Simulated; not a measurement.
# Lu2Br2O2F, PBE: a self-consistent calculation at fixed positions

Program: an electronic-structure code (development build), plane waves with its own PAW datasets. The cell is a crystal's, with a point defect. It was generated, and needn't be a real material.

## Input

Lengths are in Å, energies in eV and positions fractional. Keys for the starting density, mixing and convergence are left out.

```yaml
crystal:
  lattice:
    - [4.008475, 0.046346, 0.028451]
    - [0.046346, 3.691138, 0.00997]
    - [0.063135, 0.022125, 8.548443]
  atoms:
    - { symbol: Lu, position: [0.736425, 0.7126, 0.360996] }
    - { symbol: Lu, position: [0.223593, 0.247993, 0.640717] }
    - { symbol: Br, position: [0.223884, 0.231718, 0.154727] }
    - { symbol: Br, position: [0.771285, 0.752053, 0.839388] }
    - { symbol: O, position: [0.799048, 0.223513, 0.494603] }
    - { symbol: O, position: [0.1897, 0.755951, 0.503763] }
    - { symbol: F, position: [0.095985, 0.724527, 0.071808] }
kpoints:
  mp_grid: { grid: [5, 5, 2], shift: [0.5, 0.5, 0.5] }
magnetization:
  spin_polarized: false
scf:
  occupations: { method: methfessel_paxton, width: 0.0173 }
  lower_state_search: "off"
hamiltonian:
  pseudopotentials: { kind: paw }
  xc: pbe
basis:
  ecutwfc: 420
```

## Result

- Free energy: -36980.8506 eV per cell, -5282.9787 eV per atom (its zero depends on the PAW datasets)
- Energy extrapolated to zero smearing: -36980.8506 eV per cell
- Valence electrons: 83
- k-points at the start of the run: 25
- Spin: not polarised

Electrons near each atom are the smooth valence density's integral over a sphere (radii in Å: Lu 1.40, Br 1.40, O 0.95, F 0.96). The spheres may overlap, only waves up to 11 Å⁻¹ are summed, and the values aren't ionic charges.

| Atom | Electrons |
|---|---|
| Lu 1 | 22.93 |
| Lu 2 | 22.95 |
| Br 3 | 6.22 |
| Br 4 | 6.10 |
| O 5 | 5.75 |
| O 6 | 5.73 |
| F 7 | 6.71 |

Long-wave Fourier components of the smooth valence density, as its integral over the cell times exp(-iG·r), in electrons:

| h k l | d, Å | Re | Im |
|---|---|---|---|
| 0 0 1 | 8.548 | -28.7 | -2.67 |
| 0 0 2 | 4.274 | 3.49 | -4.69 |
| 1 0 0 | 4.007 | 11.3 | -2.96 |
| 0 1 0 | 3.690 | -3.61 | 5.48 |
| 1 0 1 | 3.649 | 21.9 | -1.95 |
| 1 0 -1 | 3.608 | -20.6 | -4.88 |
| 0 1 1 | 3.394 | 25.1 | 8.65 |
| 0 1 -1 | 3.382 | -23.0 | 1.60 |
| 1 0 2 | 2.945 | -35.8 | -9.40 |
| 1 0 -2 | 2.902 | 45.6 | 5.97 |
| 0 0 3 | 2.849 | 16.7 | -6.03 |
| 0 1 2 | 2.800 | -31.1 | -0.06 |
| 0 1 -2 | 2.786 | 32.7 | 6.99 |
| 1 1 0 | 2.748 | -25.6 | -2.85 |

This state isn't known to be the ground state.
